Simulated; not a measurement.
# Bi2Cu4O6, PBE +U: a self-consistent calculation at fixed positions

Program: an electronic-structure code (development build), plane waves with its own PAW datasets. The cell is a known structure type with other elements put in, then strained and with its atoms displaced. It was generated, and needn't be a real material.

## Input

Lengths are in Å, energies in eV and positions fractional. Keys for the starting density, mixing and convergence are left out.

```yaml
crystal:
  lattice:
    - [9.937351, -0.022063, 0.003058]
    - [-0.009206, 4.13251, 0.013077]
    - [0.001077, 0.011041, 3.491157]
  atoms:
    - { symbol: Bi, position: [0.248843, 0.247862, 0.34276] }
    - { symbol: Bi, position: [0.74313, 0.749865, 0.664345] }
    - { symbol: Cu, position: [0.084683, 0.752262, 0.847007], spin: 1.0 }
    - { symbol: Cu, position: [0.417526, 0.748034, 0.84542], spin: -1.0 }
    - { symbol: Cu, position: [0.584541, 0.257091, 0.134571], spin: 1.0 }
    - { symbol: Cu, position: [0.913974, 0.249584, 0.149418], spin: -1.0 }
    - { symbol: O, position: [0.075973, 0.238541, 0.860076] }
    - { symbol: O, position: [0.424614, 0.252529, 0.875383] }
    - { symbol: O, position: [0.577243, 0.742583, 0.117731] }
    - { symbol: O, position: [0.921681, 0.745245, 0.118038] }
    - { symbol: O, position: [0.245393, 0.752549, 0.599266] }
    - { symbol: O, position: [0.746823, 0.24825, 0.405819] }
kpoints:
  mp_grid: { grid: [2, 4, 5], shift: [0.0, 0.5, 0.0] }
magnetization:
  spin_polarized: true
scf:
  occupations: { method: fermi_dirac }
hamiltonian:
  pseudopotentials: { kind: paw }
  xc: pbe
  hubbard:
    projectors: all-electron-ortho-atomic
    sites: [{ species: Cu, l: d, u_eff: 5.26 }]
basis:
  ecutwfc: 420
```

## Result

- Free energy: -54686.4106 eV per cell, -4557.2009 eV per atom (its zero depends on the PAW datasets)
- Energy extrapolated to zero smearing: -54686.4005 eV per cell
- Valence electrons: 142
- k-points at the start of the run: 20
- Spin: collinear
- Total spin moment of the cell: about 0.0 μB

Electrons near each atom are the smooth valence density's integral over a sphere (radii in Å: Bi 1.40, Cu 1.40, O 0.95). The spheres may overlap, only waves up to 11 Å⁻¹ are summed, and the values aren't ionic charges. The spin moments are the program's own, from other spheres that don't overlap.

| Atom | Electrons | Spin moment, μB |
|---|---|---|
| Bi 1 | 12.79 | 0.00 |
| Bi 2 | 12.81 | 0.00 |
| Cu 3 | 19.36 | 0.27 |
| Cu 4 | 19.21 | -0.26 |
| Cu 5 | 19.36 | 0.27 |
| Cu 6 | 19.13 | -0.27 |
| O 7 | 5.65 | 0.06 |
| O 8 | 5.67 | -0.06 |
| O 9 | 5.69 | 0.06 |
| O 10 | 5.65 | -0.06 |
| O 11 | 5.76 | 0.00 |
| O 12 | 5.73 | 0.00 |

Long-wave Fourier components of the smooth valence density, as its integral over the cell times exp(-iG·r), in electrons:

| h k l | d, Å | Re | Im |
|---|---|---|---|
| 1 0 0 | 9.937 | -0.68 | 0.47 |
| 2 0 0 | 4.969 | 12.1 | -1.72 |
| 0 1 0 | 4.132 | -0.50 | 0.02 |
| 1 -1 0 | 3.822 | -12.1 | -0.55 |
| 1 1 0 | 3.810 | 15.1 | -1.09 |
| 0 0 1 | 3.491 | 33.1 | 2.35 |
| 3 0 0 | 3.312 | -0.41 | 0.08 |
| 1 0 1 | 3.294 | 20.4 | 0.81 |
| 1 0 -1 | 3.293 | -22.7 | 2.49 |
| 2 -1 0 | 3.184 | -1.54 | -0.40 |
| 2 1 0 | 3.170 | 0.41 | 0.39 |
| 2 0 1 | 2.857 | 40.2 | 1.19 |
| 2 0 -1 | 2.856 | 36.7 | -1.29 |
| 0 1 1 | 2.675 | -49.4 | 0.03 |

This state isn't known to be the ground state.
